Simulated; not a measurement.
# Pt3Ce3Mg3, PBE: a self-consistent calculation at fixed positions

Program: an electronic-structure code (development build), plane waves with its own PAW datasets. The cell is disordered. It was generated, and needn't be a real material.

## Input

Lengths are in Å, energies in eV and positions fractional. Keys for the starting density, mixing and convergence are left out.

```yaml
crystal:
  lattice:
    - [5.717967, -0.413588, 0.205921]
    - [1.491231, 6.39146, -0.764544]
    - [0.201129, -0.855162, 5.852864]
  atoms:
    - { symbol: Pt, position: [0.964337, 0.936067, 0.353938] }
    - { symbol: Ce, position: [0.284375, 0.626113, 0.958711] }
    - { symbol: Ce, position: [0.758039, 0.82367, 0.7746] }
    - { symbol: Ce, position: [0.070755, 0.37154, 0.409929] }
    - { symbol: Mg, position: [0.335383, 0.739133, 0.496426] }
    - { symbol: Mg, position: [0.43745, 0.177441, 0.662737] }
    - { symbol: Mg, position: [0.738219, 0.628741, 0.180251] }
    - { symbol: Pt, position: [0.663506, 0.189354, 0.202784] }
    - { symbol: Pt, position: [0.008752, 0.257745, 0.900934] }
kpoints:
  mp_grid: { grid: [3, 3, 3], shift: [0.0, 0.5, 0.0] }
magnetization:
  spin_polarized: false
scf:
  occupations: { method: fermi_dirac }
  lower_state_search: "off"
hamiltonian:
  pseudopotentials: { kind: paw }
  xc: pbe
basis:
  ecutwfc: 420
```

## Result

- Free energy: -63068.2365 eV per cell, -7007.5818 eV per atom (its zero depends on the PAW datasets)
- Energy extrapolated to zero smearing: -63067.8842 eV per cell
- Valence electrons: 120
- k-points at the start of the run: 14
- Spin: not polarised

Electrons near each atom are the smooth valence density's integral over a sphere (radii in Å: Pt 1.40, Ce 1.40, Mg 1.40). The spheres may overlap, only waves up to 11 Å⁻¹ are summed, and the values aren't ionic charges.

| Atom | Electrons |
|---|---|
| Pt 1 | 17.02 |
| Ce 2 | 9.45 |
| Ce 3 | 9.46 |
| Ce 4 | 9.41 |
| Mg 5 | 9.19 |
| Mg 6 | 9.04 |
| Mg 7 | 9.22 |
| Pt 8 | 16.91 |
| Pt 9 | 16.89 |

Long-wave Fourier components of the smooth valence density, as its integral over the cell times exp(-iG·r), in electrons:

| h k l | d, Å | Re | Im |
|---|---|---|---|
| 0 1 0 | 6.303 | 8.08 | -8.78 |
| 0 0 1 | 5.693 | 0.52 | -12.5 |
| 1 0 0 | 5.628 | 15.9 | 10.0 |
| 0 1 -1 | 4.915 | -11.9 | -7.02 |
| 1 1 0 | 4.624 | 7.07 | 6.35 |
| 1 0 1 | 4.272 | 19.2 | 4.98 |
| 1 -1 0 | 3.872 | -0.48 | 14.5 |
| 1 0 -1 | 3.778 | -14.4 | 14.4 |
| 1 1 -1 | 3.763 | -10.8 | 9.82 |
| 0 1 1 | 3.762 | -7.85 | -12.7 |
| 1 -1 1 | 3.644 | -12.4 | 11.1 |
| 1 1 1 | 3.437 | 5.43 | -24.8 |
| 0 2 0 | 3.151 | -26.9 | -8.49 |
| 0 2 -1 | 3.127 | -3.90 | -2.61 |

This state isn't known to be the ground state.
